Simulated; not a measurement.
# Pd, B3LYP: a self-consistent calculation at fixed positions

Program: an electronic-structure code (development build), plane waves with its own PAW datasets. The system is an isolated atom, molecule or cluster in a periodic box.

## Input

Lengths are in Å, energies in eV and positions fractional. Keys for the starting density, mixing and convergence are left out.

```yaml
crystal:
  lattice:
    - [8.097828, 0.0, 0.0]
    - [0.0, 8.097828, 0.0]
    - [0.0, 0.0, 8.097828]
  atoms:
    - { symbol: Pd, position: [0.5, 0.5, 0.5], spin: 2.0 }
kpoints:
  mp_grid: { grid: [1, 1, 1], shift: [0, 0, 0] }
magnetization:
  spin_polarized: true
scf:
  occupations: { method: gaussian, width: 0.026 }
hamiltonian:
  pseudopotentials: { kind: paw }
  xc: b3lyp
basis:
  ecutwfc: 420
```

## Result

- Free energy: -6982.6730 eV per cell, -6982.6730 eV per atom (its zero depends on the PAW datasets)
- Valence electrons: 18
- k-points at the start of the run: 1
- Spin: collinear, with every site's spin moment under 0.01 μB

Electrons near each atom are the smooth valence density's integral over a sphere (radii in Å: Pd 1.40). The spheres may overlap, only waves up to 11 Å⁻¹ are summed, and the values aren't ionic charges.

| Atom | Electrons |
|---|---|
| Pd 1 | 17.02 |

Long-wave Fourier components of the smooth valence density, as its integral over the cell times exp(-iG·r), in electrons:

| h k l | d, Å | Re | Im |
|---|---|---|---|
| 0 0 1 | 8.098 | -16.9 | 0.00 |
| 0 1 0 | 8.098 | -16.9 | 0.00 |
| 1 0 0 | 8.098 | -16.9 | 0.00 |
| 0 1 1 | 5.726 | 15.9 | 0.00 |
| 0 1 -1 | 5.726 | 15.9 | 0.00 |
| 1 0 1 | 5.726 | 15.9 | 0.00 |
| 1 0 -1 | 5.726 | 15.9 | 0.00 |
| 1 1 0 | 5.726 | 15.9 | 0.00 |
| 1 -1 0 | 5.726 | 15.9 | 0.00 |
| 1 1 1 | 4.675 | -15.0 | 0.00 |
| 1 1 -1 | 4.675 | -15.0 | 0.00 |
| 1 -1 1 | 4.675 | -15.0 | 0.00 |
| 1 -1 -1 | 4.675 | -15.0 | 0.00 |
| 0 0 2 | 4.049 | 14.2 | 0.00 |

This state isn't known to be the ground state.
